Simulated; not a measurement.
# K4S6Ge2, r2SCAN: a self-consistent calculation at fixed positions

Program: an electronic-structure code (development build), plane waves with its own PAW datasets. The cell is a known structure type with other elements put in, then strained and with its atoms displaced. It was generated, and needn't be a real material.

## Input

Lengths are in Å, energies in eV and positions fractional. Keys for the starting density, mixing and convergence are left out.

```yaml
crystal:
  lattice:
    - [-0.095551, 6.620021, 0.011101]
    - [6.874497, -3.40301, -0.031041]
    - [-1.296275, 3.314611, -8.087376]
  atoms:
    - { symbol: K, position: [0.805341, 0.437273, 0.82038] }
    - { symbol: K, position: [0.201341, 0.569252, 0.17215] }
    - { symbol: S, position: [0.107701, 0.80925, 0.59366] }
    - { symbol: S, position: [0.893352, 0.183607, 0.403101] }
    - { symbol: Ge, position: [0.109682, 0.050826, 0.814745] }
    - { symbol: Ge, position: [0.882318, 0.948324, 0.184225] }
    - { symbol: S, position: [0.288283, 0.999016, 0.994354] }
    - { symbol: S, position: [0.715015, 0.001077, 0.995779] }
    - { symbol: K, position: [0.584553, 0.804859, 0.637944] }
    - { symbol: K, position: [0.410313, 0.198268, 0.373182] }
    - { symbol: S, position: [0.294567, 0.372501, 0.775892] }
    - { symbol: S, position: [0.695508, 0.62369, 0.224785] }
kpoints:
  mp_grid: { grid: [3, 3, 3], shift: [0.0, 0.0, 0.5] }
magnetization:
  spin_polarized: false
scf:
  occupations: { method: fermi_dirac, width: 0.0281 }
  lower_state_search: "off"
hamiltonian:
  pseudopotentials: { kind: paw }
  xc: r2scan
basis:
  ecutwfc: 500
```

## Result

- Free energy: -20222.6711 eV per cell, -1685.2226 eV per atom (its zero depends on the PAW datasets)
- Energy extrapolated to zero smearing: -20222.6711 eV per cell
- Valence electrons: 100
- k-points at the start of the run: 14
- Spin: not polarised

Electrons near each atom are the smooth valence density's integral over a sphere (radii in Å: K 1.40, S 1.32, Ge 1.40). The spheres may overlap, only waves up to 11 Å⁻¹ are summed, and the values aren't ionic charges.

| Atom | Electrons |
|---|---|
| K 1 | 7.80 |
| K 2 | 7.80 |
| S 3 | 5.27 |
| S 4 | 5.29 |
| Ge 5 | 12.96 |
| Ge 6 | 12.93 |
| S 7 | 5.23 |
| S 8 | 5.25 |
| K 9 | 7.81 |
| K 10 | 7.80 |
| S 11 | 5.29 |
| S 12 | 5.26 |

Long-wave Fourier components of the smooth valence density, as its integral over the cell times exp(-iG·r), in electrons:

| h k l | d, Å | Re | Im |
|---|---|---|---|
| 0 0 1 | 8.098 | 10.3 | 0.83 |
| 0 1 0 | 6.749 | 21.9 | 0.32 |
| 1 -1 1 | 5.755 | 12.5 | 0.46 |
| 1 0 0 | 5.648 | 13.1 | 0.05 |
| 0 1 -1 | 5.611 | 1.46 | 0.25 |
| 1 -1 0 | 5.521 | 19.5 | 0.82 |
| 1 0 1 | 5.409 | 18.1 | 0.72 |
| 0 1 1 | 4.842 | 8.70 | 0.71 |
| 1 -1 2 | 4.149 | -0.92 | -0.36 |
| 1 0 -1 | 4.117 | 0.23 | -0.16 |
| 0 0 2 | 4.049 | -20.2 | 0.21 |
| 1 -1 -1 | 3.895 | -4.12 | 0.98 |
| 1 0 2 | 3.848 | -4.62 | -0.70 |
| 1 -2 1 | 3.776 | 2.66 | -0.06 |

This state isn't known to be the ground state.
